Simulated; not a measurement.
# C4SH10, a composed functional: a self-consistent calculation at fixed positions

Program: an electronic-structure code (development build), plane waves with its own PAW datasets. The system is an isolated atom, molecule or cluster in a periodic box.

## Input

Lengths are in Å, energies in eV and positions fractional. Keys for the starting density, mixing and convergence are left out.

```yaml
crystal:
  lattice:
    - [16.069502, 0.0, 0.0]
    - [0.0, 14.833758, 0.0]
    - [0.0, 0.0, 16.551078]
  atoms:
    - { symbol: C, position: [0.401487487, 0.445263244, 0.396174268] }
    - { symbol: C, position: [0.451711783, 0.532527858, 0.406956892] }
    - { symbol: C, position: [0.475910414, 0.540138174, 0.499600586] }
    - { symbol: S, position: [0.561945241, 0.467174525, 0.521346167] }
    - { symbol: C, position: [0.598868867, 0.528391459, 0.60934024] }
    - { symbol: H, position: [0.358412045, 0.429322722, 0.444678715] }
    - { symbol: H, position: [0.452464781, 0.388269989, 0.390199107] }
    - { symbol: H, position: [0.370364579, 0.453202227, 0.347983571] }
    - { symbol: H, position: [0.50507966, 0.544676702, 0.374872187] }
    - { symbol: H, position: [0.408961244, 0.586128852, 0.400602719] }
    - { symbol: H, position: [0.489725862, 0.611730011, 0.514002226] }
    - { symbol: H, position: [0.415525886, 0.520802659, 0.53268335] }
    - { symbol: H, position: [0.544476392, 0.564825825, 0.635931726] }
    - { symbol: H, position: [0.641587955, 0.56735551, 0.597921585] }
    - { symbol: H, position: [0.62297221, 0.475120986, 0.652016429] }
kpoints:
  mp_grid: { grid: [1, 1, 1], shift: [0.0, 0.0, 0.0] }
magnetization:
  spin_polarized: false
scf:
  occupations: { method: fixed }
  lower_state_search: "off"
hamiltonian:
  pseudopotentials: { kind: paw }
  xc: { exchange: r2scan, correlation: pbe }
basis:
  ecutwfc: 500
```

## Result

- Free energy: -2073.8388 eV per cell, -138.2559 eV per atom (its zero depends on the PAW datasets)
- Valence electrons: 32
- k-points at the start of the run: 1
- Spin: not polarised

Electrons near each atom are the smooth valence density's integral over a sphere (radii in Å: C 1.06, S 1.32, H 0.66). The spheres may overlap, only waves up to 11 Å⁻¹ are summed, and the values aren't ionic charges.

| Atom | Electrons |
|---|---|
| C 1 | 4.72 |
| C 2 | 4.71 |
| C 3 | 4.43 |
| S 4 | 5.75 |
| C 5 | 4.65 |
| H 6 | 0.89 |
| H 7 | 0.78 |
| H 8 | 1.09 |
| H 9 | 0.97 |
| H 10 | 0.94 |
| H 11 | 0.87 |
| H 12 | 0.83 |
| H 13 | 0.85 |
| H 14 | 1.14 |
| H 15 | 0.84 |

Long-wave Fourier components of the smooth valence density, as its integral over the cell times exp(-iG·r), in electrons:

| h k l | d, Å | Re | Im |
|---|---|---|---|
| 0 0 1 | 16.551 | -26.9 | -1.97 |
| 1 0 0 | 16.070 | -27.6 | -0.61 |
| 0 1 0 | 14.834 | -29.7 | 0.68 |
| 1 0 1 | 11.529 | 17.3 | 2.40 |
| 1 0 -1 | 11.529 | 29.4 | -1.40 |
| 0 1 1 | 11.046 | 23.6 | 0.98 |
| 0 1 -1 | 11.046 | 26.3 | -2.28 |
| 1 1 0 | 10.900 | 24.6 | -0.53 |
| 1 -1 0 | 10.900 | 26.5 | 1.26 |
| 1 1 1 | 9.103 | -14.4 | -0.87 |
| 1 1 -1 | 9.103 | -27.7 | 1.90 |
| 1 -1 1 | 9.103 | -17.7 | -2.96 |
| 1 -1 -1 | 9.103 | -26.9 | 0.69 |
| 0 0 2 | 8.275 | 14.7 | 3.03 |

This state isn't known to be the ground state.
